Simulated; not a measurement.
# Fe2Cl2O2Ni2Se2Tl, a composed functional: a self-consistent calculation at fixed positions

Program: an electronic-structure code (development build), plane waves with its own PAW datasets. The cell is a stack of two films. It was generated, and needn't be a real material.

## Input

Lengths are in Å, energies in eV and positions fractional. Keys for the starting density, mixing and convergence are left out.

```yaml
crystal:
  lattice:
    - [3.564002, 0.020576, 0.003693]
    - [0.021868, 3.779869, -0.000892]
    - [0.015315, -0.003482, 14.812697]
  atoms:
    - { symbol: Fe, position: [0.220436, 0.197157, 0.278907], spin: 4.0 }
    - { symbol: Fe, position: [0.712858, 0.700536, 0.188619], spin: -4.0 }
    - { symbol: Cl, position: [0.69461, 0.203968, 0.375682] }
    - { symbol: Cl, position: [0.224131, 0.686554, 0.090497] }
    - { symbol: O, position: [0.723658, 0.18498, 0.198941] }
    - { symbol: O, position: [0.200332, 0.67399, 0.271533] }
    - { symbol: Ni, position: [0.068266, 0.895926, 0.943522], spin: 2.0 }
    - { symbol: Ni, position: [0.594345, 0.399483, 0.946074], spin: -2.0 }
    - { symbol: Se, position: [0.084696, 0.411639, 0.83958] }
    - { symbol: Se, position: [0.090919, 0.384481, 0.559005] }
    - { symbol: Tl, position: [0.593008, 0.89424, 0.698151] }
kpoints:
  mp_grid: { grid: [5, 5, 2], shift: [0.0, 0.5, 0.5] }
magnetization:
  spin_polarized: true
scf:
  occupations: { method: fermi_dirac }
hamiltonian:
  pseudopotentials: { kind: paw }
  xc:
    exchange: { pbe: { weight: 1.0, kappa: 0.773, mu: 0.133 } }
    correlation: lyp
basis:
  ecutwfc: 420
```

## Result

- Free energy: -45875.0467 eV per cell, -4170.4588 eV per atom (its zero depends on the PAW datasets)
- Energy extrapolated to zero smearing: -45874.8459 eV per cell
- Valence electrons: 139
- k-points at the start of the run: 25
- Spin: collinear
- Total spin moment of the cell: about -0.2 μB

Electrons near each atom are the smooth valence density's integral over a sphere (radii in Å: Fe 1.40, Cl 1.28, O 0.95, Ni 1.38, Se 1.40, Tl 1.40). The spheres may overlap, only waves up to 11 Å⁻¹ are summed, and the values aren't ionic charges. The spin moments are the program's own, from other spheres that don't overlap.

| Atom | Electrons | Spin moment, μB |
|---|---|---|
| Fe 1 | 16.19 | 2.47 |
| Fe 2 | 16.11 | -2.55 |
| Cl 3 | 6.25 | 0.08 |
| Cl 4 | 6.33 | -0.06 |
| O 5 | 5.69 | -0.10 |
| O 6 | 5.68 | 0.08 |
| Ni 7 | 17.58 | 0.03 |
| Ni 8 | 17.53 | 0.04 |
| Se 9 | 15.07 | 0.00 |
| Se 10 | 14.61 | -0.12 |
| Tl 11 | 11.17 | 0.00 |

Long-wave Fourier components of the smooth valence density, as its integral over the cell times exp(-iG·r), in electrons:

| h k l | d, Å | Re | Im |
|---|---|---|---|
| 0 0 1 | 14.813 | 28.1 | -7.01 |
| 0 0 2 | 7.406 | -10.3 | 11.8 |
| 0 0 3 | 4.938 | 0.18 | 52.0 |
| 0 1 0 | 3.780 | -13.7 | -9.34 |
| 0 0 4 | 3.703 | 8.76 | 18.7 |
| 0 1 -1 | 3.663 | -4.80 | 19.3 |
| 0 1 1 | 3.662 | -0.91 | 7.80 |
| 1 0 0 | 3.564 | 14.1 | -6.04 |
| 1 0 1 | 3.467 | 1.36 | 12.7 |
| 1 0 -1 | 3.463 | -3.42 | -1.00 |
| 0 1 -2 | 3.367 | -26.6 | -1.64 |
| 0 1 2 | 3.366 | 9.79 | -5.17 |
| 1 0 2 | 3.214 | 19.0 | 6.71 |
| 1 0 -2 | 3.209 | -3.58 | -10.7 |

This state isn't known to be the ground state.
